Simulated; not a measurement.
# Ga15N16, r2SCAN: a self-consistent calculation at fixed positions

Program: an electronic-structure code (development build), plane waves with its own PAW datasets. The cell is a crystal's, with a point defect. It was generated, and needn't be a real material. It carries a charge of -1 e.

## Input

Lengths are in Å, energies in eV and positions fractional. Keys for the starting density, mixing and convergence are left out.

```yaml
crystal:
  lattice:
    - [-4.48039229, 4.48039229, 4.48039229]
    - [4.48039229, -4.48039229, 4.48039229]
    - [4.48039229, 4.48039229, -4.48039229]
  atoms:
    - { symbol: Ga, position: [0.0, 0.25, 0.75] }
    - { symbol: Ga, position: [0.0, 0.5, 0.5] }
    - { symbol: Ga, position: [0.0, 0.75, 0.25] }
    - { symbol: Ga, position: [0.25, 0.0, 0.75] }
    - { symbol: Ga, position: [0.25, 0.25, 0.5] }
    - { symbol: Ga, position: [0.25, 0.5, 0.25] }
    - { symbol: Ga, position: [0.25, 0.75, 0.0] }
    - { symbol: Ga, position: [0.5, 0.0, 0.5] }
    - { symbol: Ga, position: [0.5, 0.25, 0.25] }
    - { symbol: Ga, position: [0.5, 0.5, 0.0] }
    - { symbol: Ga, position: [0.5, 0.75, 0.75] }
    - { symbol: Ga, position: [0.75, 0.0, 0.25] }
    - { symbol: Ga, position: [0.75, 0.25, 0.0] }
    - { symbol: Ga, position: [0.75, 0.5, 0.75] }
    - { symbol: Ga, position: [0.75, 0.75, 0.5] }
    - { symbol: "N", position: [0.260615032, 0.260615032, 0.260615032], spin: 0.5 }
    - { symbol: "N", position: [0.25, 0.5, 0.0] }
    - { symbol: "N", position: [0.25, 0.75, 0.75] }
    - { symbol: "N", position: [0.25, 0.0, 0.5] }
    - { symbol: "N", position: [0.5, 0.25, 0.0] }
    - { symbol: "N", position: [0.5, 0.5, 0.75] }
    - { symbol: "N", position: [0.5, 0.75, 0.5] }
    - { symbol: "N", position: [0.5, 0.0, 0.25] }
    - { symbol: "N", position: [0.75, 0.25, 0.75] }
    - { symbol: "N", position: [0.75, 0.5, 0.5] }
    - { symbol: "N", position: [0.75, 0.75, 0.25] }
    - { symbol: "N", position: [0.739384968, 0.0, 0.0], spin: 0.5 }
    - { symbol: "N", position: [0.0, 0.25, 0.5] }
    - { symbol: "N", position: [0.0, 0.5, 0.25] }
    - { symbol: "N", position: [0.0, 0.739384968, 0.0], spin: 0.5 }
    - { symbol: "N", position: [0.0, 0.0, 0.739384968], spin: 0.5 }
kpoints:
  mp_grid: { grid: [3, 3, 3], shift: [0.0, 0.0, 0.0] }
magnetization:
  spin_polarized: true
scf:
  occupations: { method: fermi_dirac }
hamiltonian:
  pseudopotentials: { kind: paw }
  xc: r2scan
basis:
  ecutwfc: 500
total_charge: -1
```

## Result

- Free energy: -63014.5504 eV per cell, -2032.7274 eV per atom (its zero depends on the PAW datasets)
- Energy extrapolated to zero smearing: -63014.4772 eV per cell
- Valence electrons: 276
- k-points at the start of the run: 4
- Spin: collinear

Electrons near each atom are the smooth valence density's integral over a sphere (radii in Å: Ga 1.40, N 1.02). The spheres may overlap, only waves up to 11 Å⁻¹ are summed, and the values aren't ionic charges. The spin moments are the program's own, from other spheres that don't overlap.

| Atom | Electrons | Spin moment, μB |
|---|---|---|
| Ga 1 | 13.11 | 0.00 |
| Ga 2 | 13.10 | 0.00 |
| Ga 3 | 13.11 | 0.00 |
| Ga 4 | 13.11 | 0.00 |
| Ga 5 | 13.11 | 0.00 |
| Ga 6 | 13.11 | 0.00 |
| Ga 7 | 13.11 | 0.00 |
| Ga 8 | 13.10 | 0.00 |
| Ga 9 | 13.11 | 0.00 |
| Ga 10 | 13.10 | 0.00 |
| Ga 11 | 13.11 | 0.00 |
| Ga 12 | 13.11 | 0.00 |
| Ga 13 | 13.11 | 0.00 |
| Ga 14 | 13.11 | 0.00 |
| Ga 15 | 13.11 | 0.00 |
| N 16 | 4.90 | 0.34 |
| N 17 | 5.06 | 0.02 |
| N 18 | 5.06 | 0.02 |
| N 19 | 5.06 | 0.02 |
| N 20 | 5.06 | 0.02 |
| N 21 | 5.06 | 0.02 |
| N 22 | 5.06 | 0.02 |
| N 23 | 5.06 | 0.02 |
| N 24 | 5.06 | 0.02 |
| N 25 | 5.06 | 0.02 |
| N 26 | 5.06 | 0.02 |
| N 27 | 4.90 | 0.34 |
| N 28 | 5.06 | 0.02 |
| N 29 | 5.06 | 0.02 |
| N 30 | 4.90 | 0.34 |
| N 31 | 4.90 | 0.34 |

Long-wave Fourier components of the smooth valence density, as the integral over the cell of the density times exp(-iG·r), in electrons:

| h k l | d, Å | Re | Im |
|---|---|---|---|
| 0 0 1 | 6.336 | -12.2 | 0.00 |
| 0 1 0 | 6.336 | -12.2 | 0.00 |
| 0 1 -1 | 6.336 | -12.2 | 0.00 |
| 1 0 0 | 6.336 | -12.2 | 0.00 |
| 1 0 -1 | 6.336 | -12.2 | 0.00 |
| 1 -1 0 | 6.336 | -12.2 | 0.00 |
| 1 1 -1 | 4.480 | -11.8 | 0.00 |
| 1 -1 1 | 4.480 | -11.8 | 0.00 |
| 1 -1 -1 | 4.480 | -11.8 | 0.00 |
| 0 1 1 | 3.658 | -10.3 | 0.50 |
| 0 1 -2 | 3.658 | -10.3 | 0.50 |
| 1 0 1 | 3.658 | -10.3 | 0.50 |
| 1 0 -2 | 3.658 | -10.3 | 0.50 |
| 1 -2 0 | 3.658 | -10.3 | 0.50 |

This state isn't known to be the ground state.
